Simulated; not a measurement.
# BeC2H6, B3LYP: a self-consistent calculation at fixed positions

Program: an electronic-structure code (development build), plane waves with its own PAW datasets. The system is an isolated atom, molecule or cluster in a periodic box.

## Input

Lengths are in Å, energies in eV and positions fractional. Keys for the starting density, mixing and convergence are left out.

```yaml
crystal:
  lattice:
    - [12.752891, 0.0, 0.0]
    - [0.0, 12.752891, 0.0]
    - [0.0, 0.0, 12.752891]
  atoms:
    - { symbol: Be, position: [0.5, 0.5, 0.5] }
    - { symbol: C, position: [0.5, 0.5, 0.627644912] }
    - { symbol: H, position: [0.5, 0.580682822, 0.655850282] }
    - { symbol: H, position: [0.430126627, 0.459658589, 0.655850282] }
    - { symbol: H, position: [0.569873373, 0.459658589, 0.655850282] }
    - { symbol: C, position: [0.5, 0.5, 0.372355088] }
    - { symbol: H, position: [0.5, 0.580682822, 0.344149718] }
    - { symbol: H, position: [0.569873373, 0.459658589, 0.344149718] }
    - { symbol: H, position: [0.430126627, 0.459658589, 0.344149718] }
kpoints:
  mp_grid: { grid: [1, 1, 1], shift: [0, 0, 0] }
magnetization:
  spin_polarized: false
scf:
  occupations: { method: gaussian, width: 0.0264 }
hamiltonian:
  pseudopotentials: { kind: paw }
  xc: b3lyp
basis:
  ecutwfc: 420
```

## Result

- Free energy: -695.0869 eV per cell, -77.2319 eV per atom (its zero depends on the PAW datasets)
- Valence electrons: 16
- k-points at the start of the run: 1
- Spin: not polarised

Electrons near each atom are the smooth valence density's integral over a sphere (radii in Å: Be 1.31, C 1.06, H 0.66). The spheres may overlap, only waves up to 11 Å⁻¹ are summed, and the values aren't ionic charges.

| Atom | Electrons |
|---|---|
| Be 1 | 2.68 |
| C 2 | 4.54 |
| H 3 | 0.87 |
| H 4 | 0.87 |
| H 5 | 0.87 |
| C 6 | 4.54 |
| H 7 | 0.87 |
| H 8 | 0.87 |
| H 9 | 0.87 |

Long-wave Fourier components of the smooth valence density, as its integral over the cell times exp(-iG·r), in electrons:

| h k l | d, Å | Re | Im |
|---|---|---|---|
| 0 0 1 | 12.753 | -10.5 | 0.00 |
| 0 1 0 | 12.753 | -15.2 | -0.03 |
| 1 0 0 | 12.753 | -15.2 | 0.00 |
| 0 1 1 | 9.018 | 9.92 | 0.02 |
| 0 1 -1 | 9.018 | 9.92 | 0.02 |
| 1 0 1 | 9.018 | 9.92 | 0.00 |
| 1 0 -1 | 9.018 | 9.92 | 0.00 |
| 1 1 0 | 9.018 | 14.4 | -0.05 |
| 1 -1 0 | 9.018 | 14.4 | 0.05 |
| 1 1 1 | 7.363 | -9.43 | 0.03 |
| 1 1 -1 | 7.363 | -9.43 | 0.03 |
| 1 -1 1 | 7.363 | -9.43 | -0.03 |
| 1 -1 -1 | 7.363 | -9.43 | -0.03 |
| 0 0 2 | 6.376 | -0.95 | 0.00 |

This state isn't known to be the ground state.
